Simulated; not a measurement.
# As8Pa4, PBE: a self-consistent calculation at fixed positions

Program: an electronic-structure code (development build), plane waves with its own PAW datasets. The cell is disordered. It was generated, and needn't be a real material.

## Input

Lengths are in Å, energies in eV and positions fractional. Keys for the starting density, mixing and convergence are left out.

```yaml
crystal:
  lattice:
    - [6.248486, 0.784138, 0.65487]
    - [-1.16326, 7.660044, -0.911882]
    - [0.100304, 1.014252, 5.716876]
  atoms:
    - { symbol: As, position: [0.79572, 0.323025, 0.574703] }
    - { symbol: As, position: [0.056335, 0.350264, 0.836859] }
    - { symbol: As, position: [0.1308, 0.782883, 0.154736] }
    - { symbol: As, position: [0.606779, 0.11551, 0.363276] }
    - { symbol: As, position: [0.567663, 0.494425, 0.96336] }
    - { symbol: As, position: [0.667954, 0.135549, 0.932381] }
    - { symbol: As, position: [0.421102, 0.387685, 0.621398] }
    - { symbol: As, position: [0.603095, 0.819253, 0.897356] }
    - { symbol: Pa, position: [0.974348, 0.676131, 0.636254] }
    - { symbol: Pa, position: [0.263636, 0.028019, 0.763784] }
    - { symbol: Pa, position: [0.188326, 0.245833, 0.267073] }
    - { symbol: Pa, position: [0.511215, 0.736644, 0.40036] }
kpoints:
  mp_grid: { grid: [3, 3, 3], shift: [0.5, 0.0, 0.0] }
magnetization:
  spin_polarized: false
scf:
  occupations: { method: fermi_dirac }
  lower_state_search: "off"
hamiltonian:
  pseudopotentials: { kind: paw }
  xc: pbe
basis:
  ecutwfc: 420
```

## Result

- Free energy: -93439.7228 eV per cell, -7786.6436 eV per atom (its zero depends on the PAW datasets)
- Energy extrapolated to zero smearing: -93439.3871 eV per cell
- Valence electrons: 172
- k-points at the start of the run: 14
- Spin: not polarised

Electrons near each atom are the smooth valence density's integral over a sphere (radii in Å: As 1.40, Pa 1.40). The spheres may overlap, only waves up to 11 Å⁻¹ are summed, and the values aren't ionic charges.

| Atom | Electrons |
|---|---|
| As 1 | 14.45 |
| As 2 | 14.41 |
| As 3 | 14.03 |
| As 4 | 14.27 |
| As 5 | 14.06 |
| As 6 | 14.17 |
| As 7 | 14.41 |
| As 8 | 14.30 |
| Pa 9 | 9.74 |
| Pa 10 | 9.82 |
| Pa 11 | 9.71 |
| Pa 12 | 9.70 |

Long-wave Fourier components of the smooth valence density, as its integral over the cell times exp(-iG·r), in electrons:

| h k l | d, Å | Re | Im |
|---|---|---|---|
| 0 1 0 | 7.782 | -5.31 | -18.9 |
| 1 0 0 | 6.262 | -23.6 | 8.71 |
| 0 0 1 | 5.739 | 5.66 | 23.5 |
| 1 -1 0 | 4.991 | -14.5 | 0.29 |
| 1 1 0 | 4.773 | 1.80 | 3.21 |
| 0 1 1 | 4.757 | 19.3 | -3.13 |
| 1 0 1 | 4.569 | -11.0 | 1.19 |
| 0 1 -1 | 4.492 | -6.45 | 27.5 |
| 1 1 1 | 3.964 | 10.9 | -14.5 |
| 1 0 -1 | 3.959 | 7.29 | 1.21 |
| 1 -1 1 | 3.916 | 1.93 | 14.1 |
| 0 2 0 | 3.891 | -26.7 | 13.8 |
| 1 -1 -1 | 3.633 | 10.4 | 2.58 |
| 1 1 -1 | 3.433 | -10.8 | 3.64 |

This state isn't known to be the ground state.
